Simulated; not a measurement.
# Mo6NaTe8, r2SCAN: a self-consistent calculation at fixed positions

Program: an electronic-structure code (development build), plane waves with its own PAW datasets. The cell is a known structure type with other elements put in, at an estimated volume. It was generated, and needn't be a real material.

## Input

Lengths are in Å, energies in eV and positions fractional. Keys for the starting density, mixing and convergence are left out.

```yaml
crystal:
  lattice:
    - [5.137024, 2.965864, 4.191762]
    - [-5.137024, 2.965864, 4.191762]
    - [0.0, -5.931728, 4.191762]
  atoms:
    - { symbol: Mo, position: [0.4154, 0.5592, 0.2329] }
    - { symbol: Mo, position: [0.2329, 0.4154, 0.5592] }
    - { symbol: Mo, position: [0.5592, 0.2329, 0.4154] }
    - { symbol: Mo, position: [0.5846, 0.4408, 0.7671] }
    - { symbol: Mo, position: [0.7671, 0.5846, 0.4408] }
    - { symbol: Mo, position: [0.4408, 0.7671, 0.5846] }
    - { symbol: Na, position: [0.0, 0.0, 0.0] }
    - { symbol: Te, position: [0.7559, 0.3755, 0.1187] }
    - { symbol: Te, position: [0.1187, 0.7559, 0.3755] }
    - { symbol: Te, position: [0.3755, 0.1187, 0.7559] }
    - { symbol: Te, position: [0.2441, 0.6245, 0.8813] }
    - { symbol: Te, position: [0.8813, 0.2441, 0.6245] }
    - { symbol: Te, position: [0.6245, 0.8813, 0.2441] }
    - { symbol: Te, position: [0.2288, 0.2288, 0.2288] }
    - { symbol: Te, position: [0.7712, 0.7712, 0.7712] }
kpoints:
  mp_grid: { grid: [3, 3, 3], shift: [0.5, 0.5, 0.5] }
magnetization:
  spin_polarized: false
scf:
  occupations: { method: fermi_dirac, width: 0.0304 }
  lower_state_search: "off"
hamiltonian:
  pseudopotentials: { kind: paw }
  xc: r2scan
basis:
  ecutwfc: 500
```

## Result

- Free energy: -87256.8400 eV per cell, -5817.1227 eV per atom (its zero depends on the PAW datasets)
- Energy extrapolated to zero smearing: -87256.8211 eV per cell
- Valence electrons: 221
- k-points at the start of the run: 6
- Spin: not polarised

Electrons near each atom are the smooth valence density's integral over a sphere (radii in Å: Mo 1.40, Na 1.40, Te 1.40). The spheres may overlap, only waves up to 11 Å⁻¹ are summed, and the values aren't ionic charges.

| Atom | Electrons |
|---|---|
| Mo 1 | 12.53 |
| Mo 2 | 12.53 |
| Mo 3 | 12.53 |
| Mo 4 | 12.53 |
| Mo 5 | 12.53 |
| Mo 6 | 12.53 |
| Na 7 | 8.28 |
| Te 8 | 14.19 |
| Te 9 | 14.19 |
| Te 10 | 14.19 |
| Te 11 | 14.19 |
| Te 12 | 14.19 |
| Te 13 | 14.19 |
| Te 14 | 14.22 |
| Te 15 | 14.22 |

Long-wave Fourier components of the smooth valence density, as its integral over the cell times exp(-iG·r), in electrons:

| h k l | d, Å | Re | Im |
|---|---|---|---|
| 0 1 0 | 7.263 | -28.2 | 0.00 |
| 1 0 0 | 7.263 | -28.2 | 0.00 |
| 0 0 1 | 7.263 | -28.2 | 0.00 |
| 0 1 -1 | 5.137 | 9.65 | 0.00 |
| 1 0 -1 | 5.137 | 9.65 | 0.00 |
| 1 -1 0 | 5.137 | 9.65 | 0.00 |
| 0 1 1 | 5.135 | 7.32 | 0.00 |
| 1 0 1 | 5.135 | 7.32 | 0.00 |
| 1 1 0 | 5.135 | 7.32 | 0.00 |
| 1 -1 1 | 4.194 | 10.1 | 0.00 |
| 1 -1 -1 | 4.194 | 10.1 | 0.00 |
| 1 1 -1 | 4.194 | 10.1 | 0.00 |
| 1 1 1 | 4.192 | 13.8 | 0.00 |
| 0 2 0 | 3.632 | -29.2 | 0.00 |

This state isn't known to be the ground state.
